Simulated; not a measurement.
# Lu6Sb2Fe, PBE: a self-consistent calculation at fixed positions

Program: an electronic-structure code (development build), plane waves with its own PAW datasets. The cell is strained, with displaced atoms. It was generated, and needn't be a real material.

## Input

Lengths are in Å, energies in eV and positions fractional. Keys for the starting density, mixing and convergence are left out.

```yaml
crystal:
  lattice:
    - [8.029736, 0.122773, -0.029755]
    - [-3.908543, 6.816887, -0.017944]
    - [-0.015327, -0.019522, 4.239725]
  atoms:
    - { symbol: Lu, position: [0.603191, 0.00198, 0.481857] }
    - { symbol: Lu, position: [0.409751, 0.407139, 0.500727] }
    - { symbol: Lu, position: [0.996942, 0.612728, 0.500714] }
    - { symbol: Sb, position: [0.321078, 0.648313, 0.024476] }
    - { symbol: Sb, position: [0.676536, 0.339013, 0.960343] }
    - { symbol: Lu, position: [0.260728, 0.013871, 0.018317] }
    - { symbol: Lu, position: [0.780205, 0.776112, 0.022906] }
    - { symbol: Lu, position: [0.98168, 0.233803, 0.000323] }
    - { symbol: Fe, position: [0.977906, 0.995067, 0.519369] }
kpoints:
  mp_grid: { grid: [3, 3, 4], shift: [0.5, 0.5, 0.5] }
magnetization:
  spin_polarized: false
scf:
  occupations: { method: methfessel_paxton, width: 0.028 }
  lower_state_search: "off"
hamiltonian:
  pseudopotentials: { kind: paw }
  xc: pbe
basis:
  ecutwfc: 420
```

## Result

- Free energy: -105848.0990 eV per cell, -11760.8999 eV per atom (its zero depends on the PAW datasets)
- Energy extrapolated to zero smearing: -105848.0990 eV per cell
- Valence electrons: 196
- k-points at the start of the run: 18
- Spin: not polarised

Electrons near each atom are the smooth valence density's integral over a sphere (radii in Å: Lu 1.40, Sb 1.40, Fe 1.40). The spheres may overlap, only waves up to 11 Å⁻¹ are summed, and the values aren't ionic charges.

| Atom | Electrons |
|---|---|
| Lu 1 | 22.80 |
| Lu 2 | 22.77 |
| Lu 3 | 22.80 |
| Sb 4 | 13.25 |
| Sb 5 | 13.31 |
| Lu 6 | 22.84 |
| Lu 7 | 22.97 |
| Lu 8 | 22.94 |
| Fe 9 | 15.60 |

Long-wave Fourier components of the smooth valence density, as its integral over the cell times exp(-iG·r), in electrons:

| h k l | d, Å | Re | Im |
|---|---|---|---|
| 1 0 0 | 7.027 | 14.1 | 6.28 |
| 0 1 0 | 6.876 | 15.3 | -0.32 |
| 1 -1 0 | 6.841 | 12.2 | -0.52 |
| 0 0 1 | 4.239 | 8.46 | -4.67 |
| 1 1 0 | 4.034 | -5.51 | 14.0 |
| 2 -1 0 | 4.013 | -9.19 | -0.07 |
| 1 -2 0 | 3.929 | -9.67 | 4.11 |
| 1 0 -1 | 3.648 | 14.0 | -4.12 |
| 0 1 -1 | 3.624 | 5.34 | -0.54 |
| 1 0 1 | 3.613 | 9.76 | 0.68 |
| 1 -1 -1 | 3.606 | 4.20 | 0.60 |
| 1 -1 1 | 3.601 | 9.28 | 0.48 |
| 0 1 1 | 3.594 | 16.9 | -8.05 |
| 2 0 0 | 3.513 | 13.4 | 16.6 |

This state isn't known to be the ground state.
